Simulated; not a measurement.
# La2Ge3Zn6, PBE: a self-consistent calculation at fixed positions

Program: an electronic-structure code (development build), plane waves with its own PAW datasets. The cell is a known structure type with other elements put in, at an estimated volume. It was generated, and needn't be a real material.

## Input

Lengths are in Å, energies in eV and positions fractional. Keys for the starting density, mixing and convergence are left out.

```yaml
crystal:
  lattice:
    - [7.782598, 0.0, 0.0]
    - [-3.891299, 6.739929, 0.0]
    - [0.0, 0.0, 4.167095]
  atoms:
    - { symbol: La, position: [0.3333, 0.6667, 0.0] }
    - { symbol: La, position: [0.6667, 0.3333, 0.0] }
    - { symbol: Ge, position: [0.381, 0.0, 0.5] }
    - { symbol: Ge, position: [0.619, 0.619, 0.5] }
    - { symbol: Ge, position: [0.0, 0.381, 0.5] }
    - { symbol: Zn, position: [0.7096, 0.0, 0.5] }
    - { symbol: Zn, position: [0.2904, 0.2904, 0.5] }
    - { symbol: Zn, position: [0.0, 0.7096, 0.5] }
    - { symbol: Zn, position: [0.1888, 0.0, 0.0] }
    - { symbol: Zn, position: [0.8112, 0.8112, 0.0] }
    - { symbol: Zn, position: [0.0, 0.1888, 0.0] }
kpoints:
  mp_grid: { grid: [3, 3, 4], shift: [0.0, 0.0, 0.0] }
magnetization:
  spin_polarized: false
scf:
  occupations: { method: fermi_dirac }
  lower_state_search: "off"
hamiltonian:
  pseudopotentials: { kind: paw }
  xc: pbe
basis:
  ecutwfc: 420
```

## Result

- Free energy: -45304.2777 eV per cell, -4118.5707 eV per atom (its zero depends on the PAW datasets)
- Energy extrapolated to zero smearing: -45304.2466 eV per cell
- Valence electrons: 136
- k-points at the start of the run: 12
- Spin: not polarised

Electrons near each atom are the smooth valence density's integral over a sphere (radii in Å: La 1.40, Ge 1.40, Zn 1.40). The spheres may overlap, only waves up to 11 Å⁻¹ are summed, and the values aren't ionic charges.

| Atom | Electrons |
|---|---|
| La 1 | 8.19 |
| La 2 | 8.19 |
| Ge 3 | 13.12 |
| Ge 4 | 13.12 |
| Ge 5 | 13.12 |
| Zn 6 | 11.19 |
| Zn 7 | 11.19 |
| Zn 8 | 11.19 |
| Zn 9 | 11.38 |
| Zn 10 | 11.38 |
| Zn 11 | 11.38 |

Long-wave Fourier components of the smooth valence density, as its integral over the cell times exp(-iG·r), in electrons:

| h k l | d, Å | Re | Im |
|---|---|---|---|
| 0 1 0 | 6.740 | 10.1 | 0.00 |
| 1 0 0 | 6.740 | 10.1 | 0.00 |
| 1 -1 0 | 6.740 | 10.1 | 0.00 |
| 0 0 1 | 4.167 | -21.6 | 0.00 |
| 1 1 0 | 3.891 | -16.6 | -14.0 |
| 2 -1 0 | 3.891 | -16.6 | 14.0 |
| 1 -2 0 | 3.891 | -16.6 | -14.0 |
| 0 1 1 | 3.544 | 11.4 | 0.00 |
| 0 1 -1 | 3.544 | 11.4 | 0.00 |
| 1 0 1 | 3.544 | 11.4 | 0.00 |
| 1 0 -1 | 3.544 | 11.4 | 0.00 |
| 1 -1 1 | 3.544 | 11.4 | 0.00 |
| 1 -1 -1 | 3.544 | 11.4 | 0.00 |
| 0 2 0 | 3.370 | -3.48 | 0.00 |

This state isn't known to be the ground state.
